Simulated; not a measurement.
# AuHg2Cl6, r2SCAN50: a self-consistent calculation at fixed positions

Program: an electronic-structure code (development build), plane waves with its own PAW datasets. The cell is a known structure type with other elements put in, then strained and with its atoms displaced. It was generated, and needn't be a real material.

## Input

Lengths are in Å, energies in eV and positions fractional. Keys for the starting density, mixing and convergence are left out.

```yaml
crystal:
  lattice:
    - [0.176668, 4.844653, 4.875947]
    - [4.893804, 0.133484, 4.919131]
    - [5.113716, 5.107749, -0.086428]
  atoms:
    - { symbol: Au, position: [0.004339, 0.994449, 0.003519] }
    - { symbol: Hg, position: [0.258387, 0.246944, 0.242679] }
    - { symbol: Hg, position: [0.751121, 0.748587, 0.746623] }
    - { symbol: Cl, position: [0.76576, 0.23188, 0.234933] }
    - { symbol: Cl, position: [0.230796, 0.771092, 0.240825] }
    - { symbol: Cl, position: [0.236556, 0.764621, 0.761643] }
    - { symbol: Cl, position: [0.764993, 0.22816, 0.771013] }
    - { symbol: Cl, position: [0.233506, 0.233175, 0.766602] }
    - { symbol: Cl, position: [0.764569, 0.772304, 0.232121] }
kpoints:
  mp_grid: { grid: [2, 2, 2], shift: [0, 0, 0] }
magnetization:
  spin_polarized: false
scf:
  occupations: { method: fermi_dirac }
hamiltonian:
  pseudopotentials: { kind: paw }
  xc: r2scan50
basis:
  ecutwfc: 500
```

## Result

The hybrid ran on the mesh above. Its free energy and density were then corrected to a 4×3×3 mesh, by adding the change that an r2SCAN run showed between the two meshes.

- Free energy: -47300.3340 eV per cell, -5255.5927 eV per atom (its zero depends on the PAW datasets)
- Valence electrons: 101
- k-points at the start of the run: 8
- Spin: not polarised

Electrons near each atom are the smooth valence density's integral over a sphere (radii in Å: Au 1.40, Hg 1.40, Cl 1.28). The spheres may overlap, only waves up to 11 Å⁻¹ are summed, and the values aren't ionic charges.

| Atom | Electrons |
|---|---|
| Au 1 | 18.20 |
| Hg 2 | 18.35 |
| Hg 3 | 18.35 |
| Cl 4 | 6.20 |
| Cl 5 | 6.22 |
| Cl 6 | 6.19 |
| Cl 7 | 6.21 |
| Cl 8 | 6.19 |
| Cl 9 | 6.20 |

Long-wave Fourier components of the smooth valence density, as its integral over the cell times exp(-iG·r), in electrons:

| h k l | d, Å | Re | Im |
|---|---|---|---|
| 0 0 1 | 5.901 | 20.1 | -0.35 |
| 1 1 1 | 5.766 | 19.6 | -0.22 |
| 0 1 0 | 5.559 | 20.3 | 0.52 |
| 1 0 0 | 5.494 | 18.6 | -0.39 |
| 1 1 0 | 4.939 | -6.67 | 0.97 |
| 0 1 1 | 4.903 | -6.77 | -2.11 |
| 1 0 1 | 4.896 | -6.79 | -0.48 |
| 1 1 2 | 3.613 | 33.0 | 1.23 |
| 0 1 -1 | 3.523 | 32.9 | 0.06 |
| 1 0 -1 | 3.492 | 32.6 | -1.28 |
| 1 2 1 | 3.467 | 32.6 | 0.98 |
| 2 1 1 | 3.433 | 32.3 | -0.73 |
| 1 -1 0 | 3.333 | 31.8 | -1.73 |
| 1 0 2 | 3.047 | 10.9 | -0.65 |

This state isn't known to be the ground state.
